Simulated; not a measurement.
# Tl2Sr4Cl2O6, r2SCAN: a self-consistent calculation at fixed positions

Program: an electronic-structure code (development build), plane waves with its own PAW datasets. The cell is a known structure type with other elements put in, then strained and with its atoms displaced. It was generated, and needn't be a real material.

## Input

Lengths are in Å, energies in eV and positions fractional. Keys for the starting density, mixing and convergence are left out.

```yaml
crystal:
  lattice:
    - [4.032032, 0.001703, -0.002846]
    - [-2.014541, 3.494658, 0.002316]
    - [-0.013655, 0.004945, 19.341702]
  atoms:
    - { symbol: Tl, position: [0.679462, 0.325563, 0.74699] }
    - { symbol: Tl, position: [0.337907, 0.65828, 0.251793] }
    - { symbol: Sr, position: [0.316113, 0.666993, 0.604744] }
    - { symbol: Sr, position: [0.659658, 0.339974, 0.108185] }
    - { symbol: Sr, position: [0.351256, 0.676657, 0.888944] }
    - { symbol: Sr, position: [0.629018, 0.307864, 0.390751] }
    - { symbol: Cl, position: [0.998901, 0.99967, 0.500231] }
    - { symbol: Cl, position: [0.020601, 0.011566, 0.998454] }
    - { symbol: O, position: [0.6701, 0.325943, 0.633231] }
    - { symbol: O, position: [0.350152, 0.682831, 0.1343] }
    - { symbol: O, position: [0.648672, 0.335367, 0.864686] }
    - { symbol: O, position: [0.330822, 0.650829, 0.366125] }
    - { symbol: O, position: [0.33447, 0.647791, 0.749115] }
    - { symbol: O, position: [0.663973, 0.334524, 0.250054] }
kpoints:
  mp_grid: { grid: [5, 5, 1], shift: [0.5, 0.5, 0.0] }
magnetization:
  spin_polarized: false
scf:
  occupations: { method: fermi_dirac }
  lower_state_search: "off"
hamiltonian:
  pseudopotentials: { kind: paw }
  xc: r2scan
basis:
  ecutwfc: 500
```

## Result

- Free energy: -42731.8202 eV per cell, -3052.2729 eV per atom (its zero depends on the PAW datasets)
- Energy extrapolated to zero smearing: -42731.8201 eV per cell
- Valence electrons: 116
- k-points at the start of the run: 13
- Spin: not polarised

Electrons near each atom are the smooth valence density's integral over a sphere (radii in Å: Tl 1.40, Sr 1.40, Cl 1.28, O 0.95). The spheres may overlap, only waves up to 11 Å⁻¹ are summed, and the values aren't ionic charges.

| Atom | Electrons |
|---|---|
| Tl 1 | 11.23 |
| Tl 2 | 11.23 |
| Sr 3 | 8.14 |
| Sr 4 | 8.14 |
| Sr 5 | 8.16 |
| Sr 6 | 8.16 |
| Cl 7 | 6.27 |
| Cl 8 | 6.26 |
| O 9 | 5.67 |
| O 10 | 5.65 |
| O 11 | 5.65 |
| O 12 | 5.67 |
| O 13 | 5.59 |
| O 14 | 5.59 |

Long-wave Fourier components of the smooth valence density, as its integral over the cell times exp(-iG·r), in electrons:

| h k l | d, Å | Re | Im |
|---|---|---|---|
| 0 0 1 | 19.342 | -0.67 | 0.01 |
| 0 0 2 | 9.671 | -17.8 | 0.03 |
| 0 0 3 | 6.447 | 0.22 | 0.28 |
| 0 0 4 | 4.835 | -5.97 | -0.81 |
| 0 0 5 | 3.868 | -0.82 | 0.52 |
| 0 1 0 | 3.495 | -24.9 | -1.23 |
| 1 0 0 | 3.494 | -27.2 | -0.98 |
| 1 -1 0 | 3.491 | -23.9 | 0.35 |
| 0 1 1 | 3.440 | 6.25 | 0.75 |
| 0 1 -1 | 3.439 | -6.08 | 0.34 |
| 1 0 -1 | 3.439 | 5.83 | -1.19 |
| 1 0 1 | 3.438 | -7.21 | 2.03 |
| 1 -1 -1 | 3.437 | -4.40 | 1.16 |
| 1 -1 1 | 3.435 | 6.71 | -2.05 |

This state isn't known to be the ground state.
